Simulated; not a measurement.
# Li4Ga2Pb6, PBE: a self-consistent calculation at fixed positions

Program: an electronic-structure code (development build), plane waves with its own PAW datasets. The cell is a known structure type with other elements put in, at an estimated volume. It was generated, and needn't be a real material.

## Input

Lengths are in Å, energies in eV and positions fractional. Keys for the starting density, mixing and convergence are left out.

```yaml
crystal:
  lattice:
    - [0.0, 7.024989, 0.0]
    - [6.105917, -3.512495, 0.0]
    - [0.0, 0.0, -6.043519]
  atoms:
    - { symbol: Li, position: [0.5186, 0.3474, 0.0024] }
    - { symbol: Li, position: [0.4814, 0.6526, 0.5024] }
    - { symbol: Li, position: [0.1712, 0.6526, 0.0024] }
    - { symbol: Li, position: [0.8288, 0.3474, 0.5024] }
    - { symbol: Ga, position: [0.1703, 0.0, 0.5088] }
    - { symbol: Ga, position: [0.8297, 0.0, 0.0088] }
    - { symbol: Pb, position: [0.4523, 0.2892, 0.5892] }
    - { symbol: Pb, position: [0.5477, 0.7108, 0.0892] }
    - { symbol: Pb, position: [0.1631, 0.7108, 0.5892] }
    - { symbol: Pb, position: [0.8369, 0.2892, 0.0892] }
    - { symbol: Pb, position: [0.1143, 0.0, 0.1539] }
    - { symbol: Pb, position: [0.8857, 0.0, 0.6539] }
kpoints:
  mp_grid: { grid: [3, 3, 3], shift: [0.0, 0.0, 0.5] }
magnetization:
  spin_polarized: false
scf:
  occupations: { method: fermi_dirac }
  lower_state_search: "off"
hamiltonian:
  pseudopotentials: { kind: paw }
  xc: pbe
basis:
  ecutwfc: 420
```

## Result

- Free energy: -79801.7276 eV per cell, -6650.1440 eV per atom (its zero depends on the PAW datasets)
- Energy extrapolated to zero smearing: -79801.6253 eV per cell
- Valence electrons: 122
- k-points at the start of the run: 8
- Spin: not polarised

Electrons near each atom are the smooth valence density's integral over a sphere (radii in Å: Li 1.40, Ga 1.40, Pb 1.40). The spheres may overlap, only waves up to 11 Å⁻¹ are summed, and the values aren't ionic charges.

| Atom | Electrons |
|---|---|
| Li 1 | 2.98 |
| Li 2 | 2.98 |
| Li 3 | 2.98 |
| Li 4 | 2.98 |
| Ga 5 | 14.24 |
| Ga 6 | 14.24 |
| Pb 7 | 12.50 |
| Pb 8 | 12.50 |
| Pb 9 | 12.50 |
| Pb 10 | 12.50 |
| Pb 11 | 12.58 |
| Pb 12 | 12.58 |

Long-wave Fourier components of the smooth valence density, as its integral over the cell times exp(-iG·r), in electrons:

| h k l | d, Å | Re | Im |
|---|---|---|---|
| 0 1 0 | 6.106 | 29.6 | 0.00 |
| 1 0 0 | 6.089 | 16.0 | 0.00 |
| 1 -1 0 | 6.089 | 16.0 | 0.00 |
| 1 0 1 | 4.290 | 2.41 | 27.3 |
| 1 0 -1 | 4.290 | -2.41 | 27.3 |
| 1 -1 1 | 4.290 | 2.41 | 27.3 |
| 1 -1 -1 | 4.290 | -2.41 | 27.3 |
| 1 1 0 | 3.522 | 38.3 | 0.00 |
| 1 -2 0 | 3.522 | 38.3 | 0.00 |
| 2 -1 0 | 3.513 | -37.1 | 0.00 |
| 0 2 0 | 3.053 | 4.57 | 0.00 |
| 2 0 0 | 3.045 | -0.84 | 0.00 |
| 2 -2 0 | 3.045 | -0.84 | 0.00 |
| 1 1 1 | 3.043 | -21.0 | -5.49 |

This state isn't known to be the ground state.
